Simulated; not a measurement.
# K, PBE with spin-orbit coupling: a self-consistent calculation at fixed positions

Program: an electronic-structure code (development build), plane waves with its own PAW datasets. The cell matches entry 9011005 of the Crystallography Open Database, at 0.992 times its volume per atom.

## Input

Lengths are in Å, energies in eV and positions fractional. Keys for the starting density, mixing and convergence are left out.

```yaml
crystal:
  lattice:
    - [-2.60508789, 2.60508789, 2.60508789]
    - [2.60508789, -2.60508789, 2.60508789]
    - [2.60508789, 2.60508789, -2.60508789]
  atoms:
    - { symbol: K, position: [0.0, 0.0, 0.0] }
kpoints:
  mp_grid: { grid: [5, 5, 5], shift: [0.0, 0.0, 0.0] }
magnetization:
  noncollinear: true
  spin_orbit: true
scf:
  occupations: { method: fermi_dirac }
hamiltonian:
  pseudopotentials: { kind: paw_fr }
  xc: pbe
basis:
  ecutwfc: 420
```

## Result

- Free energy: -1537.8254 eV per cell, -1537.8254 eV per atom (its zero depends on the PAW datasets)
- Energy extrapolated to zero smearing: -1537.8116 eV per cell
- Valence electrons: 9
- k-points at the start of the run: 10
- Spin: spinor wavefunctions, with every site's spin moment under 0.01 μB

Electrons near each atom are the smooth valence density's integral over a sphere (radii in Å: K 1.40). The spheres may overlap, only waves up to 11 Å⁻¹ are summed, and the values aren't ionic charges.

| Atom | Electrons |
|---|---|
| K 1 | 7.80 |

Long-wave Fourier components of the smooth valence density, as its integral over the cell times exp(-iG·r), in electrons:

| h k l | d, Å | Re | Im |
|---|---|---|---|
| 1 0 0 | 3.684 | 5.86 | 0.00 |
| 0 0 1 | 3.684 | 5.86 | 0.00 |
| 0 1 0 | 3.684 | 5.86 | 0.00 |
| 0 1 -1 | 3.684 | 5.86 | 0.00 |
| 1 0 -1 | 3.684 | 5.86 | 0.00 |
| 1 -1 0 | 3.684 | 5.86 | 0.00 |
| 1 1 -1 | 2.605 | 4.39 | 0.00 |
| 1 -1 1 | 2.605 | 4.39 | 0.00 |
| 1 -1 -1 | 2.605 | 4.39 | 0.00 |
| 1 1 0 | 2.127 | 3.30 | 0.00 |
| 0 1 1 | 2.127 | 3.30 | 0.00 |
| 0 1 -2 | 2.127 | 3.30 | 0.00 |
| 0 2 -1 | 2.127 | 3.30 | 0.00 |
| 1 0 1 | 2.127 | 3.30 | 0.00 |

This state isn't known to be the ground state.
